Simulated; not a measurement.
# CsF6Nb, PBE: a self-consistent calculation at fixed positions

Program: an electronic-structure code (development build), plane waves with its own PAW datasets. The cell matches entry 1535197 of the Crystallography Open Database, at 0.993 times its volume per atom.

## Input

Lengths are in Å, energies in eV and positions fractional. Keys for the starting density, mixing and convergence are left out.

```yaml
crystal:
  lattice:
    - [3.923363, 2.265156, 2.714004]
    - [-3.923363, 2.265156, 2.714004]
    - [0.0, -4.530312, 2.714004]
  atoms:
    - { symbol: Cs, position: [0.0, 0.0, 0.0] }
    - { symbol: F, position: [0.208, 0.5809, 0.3068] }
    - { symbol: F, position: [0.3068, 0.208, 0.5809] }
    - { symbol: F, position: [0.5809, 0.3068, 0.208] }
    - { symbol: F, position: [0.792, 0.4191, 0.6932] }
    - { symbol: F, position: [0.6932, 0.792, 0.4191] }
    - { symbol: F, position: [0.4191, 0.6932, 0.792] }
    - { symbol: Nb, position: [0.5, 0.5, 0.5] }
kpoints:
  mp_grid: { grid: [4, 4, 4], shift: [0.0, 0.0, 0.0] }
magnetization:
  spin_polarized: false
scf:
  occupations: { method: fermi_dirac }
  lower_state_search: "off"
hamiltonian:
  pseudopotentials: { kind: paw }
  xc: pbe
basis:
  ecutwfc: 420
```

## Result

- Free energy: -15081.9375 eV per cell, -1885.2422 eV per atom (its zero depends on the PAW datasets)
- Energy extrapolated to zero smearing: -15081.9375 eV per cell
- Valence electrons: 64
- k-points at the start of the run: 14
- Spin: not polarised

Electrons near each atom are the smooth valence density's integral over a sphere (radii in Å: Cs 1.40, F 0.96, Nb 1.40). The spheres may overlap, only waves up to 11 Å⁻¹ are summed, and the values aren't ionic charges.

| Atom | Electrons |
|---|---|
| Cs 1 | 6.69 |
| F 2 | 6.75 |
| F 3 | 6.75 |
| F 4 | 6.75 |
| F 5 | 6.75 |
| F 6 | 6.75 |
| F 7 | 6.75 |
| Nb 8 | 12.76 |

Long-wave Fourier components of the smooth valence density, as its integral over the cell times exp(-iG·r), in electrons:

| h k l | d, Å | Re | Im |
|---|---|---|---|
| 0 0 1 | 5.217 | -16.3 | 0.00 |
| 0 1 0 | 5.217 | -16.3 | 0.00 |
| 1 0 0 | 5.217 | -16.3 | 0.00 |
| 1 -1 0 | 3.923 | 12.4 | 0.00 |
| 0 1 -1 | 3.923 | 12.4 | 0.00 |
| 1 0 -1 | 3.923 | 12.4 | 0.00 |
| 0 1 1 | 3.492 | 11.6 | 0.00 |
| 1 0 1 | 3.492 | 11.6 | 0.00 |
| 1 1 0 | 3.492 | 11.6 | 0.00 |
| 1 -1 1 | 3.136 | -9.25 | 0.00 |
| 1 -1 -1 | 3.136 | -9.25 | 0.00 |
| 1 1 -1 | 3.136 | -9.25 | 0.00 |
| 1 1 1 | 2.714 | 22.1 | 0.00 |
| 0 0 2 | 2.609 | -3.24 | 0.00 |

This state isn't known to be the ground state.
